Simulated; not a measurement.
# Cu6P2S8, PBE: a self-consistent calculation at fixed positions

Program: an electronic-structure code (development build), plane waves with its own PAW datasets. The cell is a known structure type with other elements put in, then strained and with its atoms displaced. It was generated, and needn't be a real material.

## Input

Lengths are in Å, energies in eV and positions fractional. Keys for the starting density, mixing and convergence are left out.

```yaml
crystal:
  lattice:
    - [7.243552, -0.100449, 0.014688]
    - [-0.087281, 6.473615, -0.145648]
    - [0.012203, -0.139266, 5.832205]
  atoms:
    - { symbol: Cu, position: [0.98582, 0.179663, 0.489625] }
    - { symbol: Cu, position: [0.500684, 0.846358, 0.006232] }
    - { symbol: Cu, position: [0.244454, 0.329305, 0.992415] }
    - { symbol: Cu, position: [0.252506, 0.66405, 0.489019] }
    - { symbol: Cu, position: [0.76741, 0.318587, 0.975544] }
    - { symbol: Cu, position: [0.74104, 0.699344, 0.47635] }
    - { symbol: P, position: [0.000971, 0.820805, 0.982632] }
    - { symbol: P, position: [0.49197, 0.182613, 0.507142] }
    - { symbol: S, position: [0.996959, 0.826386, 0.654677] }
    - { symbol: S, position: [0.506737, 0.177427, 0.159559] }
    - { symbol: S, position: [0.011274, 0.149284, 0.124367] }
    - { symbol: S, position: [0.500172, 0.850723, 0.606363] }
    - { symbol: S, position: [0.26966, 0.347799, 0.610564] }
    - { symbol: S, position: [0.233767, 0.665595, 0.113511] }
    - { symbol: S, position: [0.733201, 0.333222, 0.611587] }
    - { symbol: S, position: [0.772481, 0.655634, 0.118052] }
kpoints:
  mp_grid: { grid: [3, 3, 3], shift: [0.0, 0.0, 0.5] }
magnetization:
  spin_polarized: false
scf:
  occupations: { method: fermi_dirac }
  lower_state_search: "off"
hamiltonian:
  pseudopotentials: { kind: paw }
  xc: pbe
basis:
  ecutwfc: 420
```

## Result

- Free energy: -48481.9797 eV per cell, -3030.1237 eV per atom (its zero depends on the PAW datasets)
- Energy extrapolated to zero smearing: -48481.9758 eV per cell
- Valence electrons: 172
- k-points at the start of the run: 14
- Spin: not polarised

Electrons near each atom are the smooth valence density's integral over a sphere (radii in Å: Cu 1.40, P 1.39, S 1.32). The spheres may overlap, only waves up to 11 Å⁻¹ are summed, and the values aren't ionic charges.

| Atom | Electrons |
|---|---|
| Cu 1 | 18.79 |
| Cu 2 | 18.63 |
| Cu 3 | 18.88 |
| Cu 4 | 18.96 |
| Cu 5 | 18.87 |
| Cu 6 | 19.01 |
| P 7 | 5.39 |
| P 8 | 5.41 |
| S 9 | 5.75 |
| S 10 | 5.63 |
| S 11 | 5.62 |
| S 12 | 5.56 |
| S 13 | 5.68 |
| S 14 | 5.59 |
| S 15 | 5.71 |
| S 16 | 5.65 |

Long-wave Fourier components of the smooth valence density, as the integral over the cell of the density times exp(-iG·r), in electrons:

| h k l | d, Å | Re | Im |
|---|---|---|---|
| 1 0 0 | 7.242 | 1.26 | 1.28 |
| 0 1 0 | 6.466 | -9.85 | -1.13 |
| 0 0 1 | 5.828 | -0.56 | -2.30 |
| 1 -1 0 | 4.890 | -3.25 | 29.4 |
| 1 1 0 | 4.759 | -2.62 | -19.1 |
| 1 0 1 | 4.547 | -20.9 | -1.27 |
| 1 0 -1 | 4.533 | -20.1 | -2.00 |
| 0 1 -1 | 4.432 | -3.08 | -23.0 |
| 0 1 1 | 4.233 | 5.30 | -24.6 |
| 1 -1 1 | 3.816 | -12.9 | -5.95 |
| 1 1 -1 | 3.745 | -12.5 | -5.92 |
| 1 -1 -1 | 3.679 | -16.6 | -0.98 |
| 1 1 1 | 3.630 | -15.6 | 0.44 |
| 2 0 0 | 3.621 | -26.3 | 3.63 |

This state isn't known to be the ground state.
